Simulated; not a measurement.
# Ru4Te8, a composed functional: a self-consistent calculation at fixed positions

Program: an electronic-structure code (development build), plane waves with its own PAW datasets. The cell is strained, with displaced atoms. It was generated, and needn't be a real material.

## Input

Lengths are in Å, energies in eV and positions fractional. Keys for the starting density, mixing and convergence are left out.

```yaml
crystal:
  lattice:
    - [6.430071, -0.005528, -0.009143]
    - [-0.005528, 6.441781, 0.018469]
    - [-0.009143, 0.018469, 6.419857]
  atoms:
    - { symbol: Ru, position: [0.014672, 0.000685, 0.996772] }
    - { symbol: Ru, position: [0.503029, 0.985624, 0.49576] }
    - { symbol: Ru, position: [0.500989, 0.490897, 0.010632] }
    - { symbol: Ru, position: [0.998837, 0.488273, 0.507781] }
    - { symbol: Te, position: [0.396331, 0.365994, 0.381599] }
    - { symbol: Te, position: [0.111961, 0.623505, 0.875472] }
    - { symbol: Te, position: [0.88205, 0.109612, 0.618175] }
    - { symbol: Te, position: [0.612652, 0.870592, 0.12707] }
    - { symbol: Te, position: [0.601237, 0.604206, 0.606415] }
    - { symbol: Te, position: [0.876859, 0.387012, 0.111848] }
    - { symbol: Te, position: [0.104422, 0.897289, 0.381786] }
    - { symbol: Te, position: [0.368891, 0.116704, 0.887304] }
kpoints:
  mp_grid: { grid: [3, 3, 3], shift: [0.0, 0.0, 0.0] }
magnetization:
  spin_polarized: false
scf:
  occupations: { method: fermi_dirac }
  lower_state_search: "off"
hamiltonian:
  pseudopotentials: { kind: paw }
  xc:
    exchange: { pbe: { weight: 1.0, kappa: 0.846, mu: 0.1307 } }
    correlation: pbesol
basis:
  ecutwfc: 420
```

## Result

- Free energy: -78560.9175 eV per cell, -6546.7431 eV per atom (its zero depends on the PAW datasets)
- Energy extrapolated to zero smearing: -78560.9150 eV per cell
- Valence electrons: 192
- k-points at the start of the run: 14
- Spin: not polarised

Electrons near each atom are the smooth valence density's integral over a sphere (radii in Å: Ru 1.40, Te 1.40). The spheres may overlap, only waves up to 11 Å⁻¹ are summed, and the values aren't ionic charges.

| Atom | Electrons |
|---|---|
| Ru 1 | 15.33 |
| Ru 2 | 15.28 |
| Ru 3 | 15.27 |
| Ru 4 | 15.16 |
| Te 5 | 14.33 |
| Te 6 | 14.25 |
| Te 7 | 14.31 |
| Te 8 | 14.22 |
| Te 9 | 14.30 |
| Te 10 | 14.24 |
| Te 11 | 14.29 |
| Te 12 | 14.25 |

Long-wave Fourier components of the smooth valence density, as its integral over the cell times exp(-iG·r), in electrons:

| h k l | d, Å | Re | Im |
|---|---|---|---|
| 0 1 0 | 6.442 | 0.96 | -1.54 |
| 1 0 0 | 6.430 | -0.49 | -0.56 |
| 0 0 1 | 6.420 | -0.89 | -1.25 |
| 0 1 1 | 4.560 | -1.03 | -0.69 |
| 1 -1 0 | 4.555 | 4.05 | -3.15 |
| 1 0 -1 | 4.550 | -0.95 | -6.93 |
| 1 1 0 | 4.547 | 2.23 | -3.99 |
| 1 0 1 | 4.537 | 4.07 | 1.66 |
| 0 1 -1 | 4.534 | -0.96 | 1.00 |
| 1 -1 -1 | 3.725 | 10.1 | -1.83 |
| 1 1 1 | 3.714 | 7.67 | 0.07 |
| 1 1 -1 | 3.707 | 10.4 | -2.16 |
| 1 -1 1 | 3.704 | 8.12 | -6.90 |
| 0 2 0 | 3.221 | 49.2 | 4.49 |

This state isn't known to be the ground state.
